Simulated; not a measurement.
# Pr2Cr2In6, r2SCAN: a self-consistent calculation at fixed positions

Program: an electronic-structure code (development build), plane waves with its own PAW datasets. The cell is a known structure type with other elements put in, then strained and with its atoms displaced. It was generated, and needn't be a real material.

## Input

Lengths are in Å, energies in eV and positions fractional. Keys for the starting density, mixing and convergence are left out.

```yaml
crystal:
  lattice:
    - [3.279097, 5.676212, 0.114128]
    - [-3.312499, 5.695496, 0.104361]
    - [0.009071, 0.117155, 6.137626]
  atoms:
    - { symbol: Pr, position: [0.326808, 0.343507, 0.768992] }
    - { symbol: Pr, position: [0.660757, 0.670379, 0.251882] }
    - { symbol: Cr, position: [0.984337, 0.994159, 0.98181] }
    - { symbol: Cr, position: [0.998261, 0.993357, 0.496961] }
    - { symbol: In, position: [0.225275, 0.163027, 0.213638] }
    - { symbol: In, position: [0.808997, 0.382255, 0.719814] }
    - { symbol: In, position: [0.642635, 0.203823, 0.225829] }
    - { symbol: In, position: [0.799838, 0.818526, 0.731652] }
    - { symbol: In, position: [0.187576, 0.593637, 0.247748] }
    - { symbol: In, position: [0.383005, 0.794445, 0.724447] }
kpoints:
  mp_grid: { grid: [3, 3, 3], shift: [0.5, 0.5, 0.0] }
magnetization:
  spin_polarized: false
scf:
  occupations: { method: gaussian, width: 0.1474 }
  lower_state_search: standard
hamiltonian:
  pseudopotentials: { kind: paw }
  xc: r2scan
basis:
  ecutwfc: 500
```

## Result

- Free energy: -54330.0440 eV per cell, -5433.0044 eV per atom (its zero depends on the PAW datasets)
- Energy extrapolated to zero smearing: -54329.8893 eV per cell
- Valence electrons: 132
- k-points at the start of the run: 14
- Spin: not polarised

Electrons near each atom are the smooth valence density's integral over a sphere (radii in Å: Pr 1.40, Cr 1.40, In 1.40). The spheres may overlap, only waves up to 11 Å⁻¹ are summed, and the values aren't ionic charges.

| Atom | Electrons |
|---|---|
| Pr 1 | 10.40 |
| Pr 2 | 10.40 |
| Cr 3 | 13.29 |
| Cr 4 | 13.30 |
| In 5 | 11.64 |
| In 6 | 11.67 |
| In 7 | 11.73 |
| In 8 | 11.72 |
| In 9 | 11.64 |
| In 10 | 11.68 |

Long-wave Fourier components of the smooth valence density, as its integral over the cell times exp(-iG·r), in electrons:

| h k l | d, Å | Re | Im |
|---|---|---|---|
| 0 0 1 | 6.134 | 0.23 | 1.13 |
| 0 1 0 | 5.717 | 13.8 | 0.77 |
| 1 0 0 | 5.687 | 13.1 | 1.86 |
| 1 1 0 | 5.683 | 15.8 | 2.41 |
| 1 1 1 | 4.251 | 5.84 | 5.76 |
| 0 1 1 | 4.217 | -8.13 | -4.90 |
| 1 0 1 | 4.217 | -9.30 | -1.05 |
| 0 1 -1 | 4.148 | 10.8 | -5.92 |
| 1 0 -1 | 4.126 | 7.51 | -4.58 |
| 1 1 -1 | 4.091 | -9.69 | 2.50 |
| 1 -1 0 | 3.296 | 19.2 | 1.40 |
| 1 2 0 | 3.293 | 19.5 | -1.80 |
| 2 1 0 | 3.276 | 19.0 | 8.76 |
| 0 0 2 | 3.067 | -36.4 | -9.00 |

This state isn't known to be the ground state.
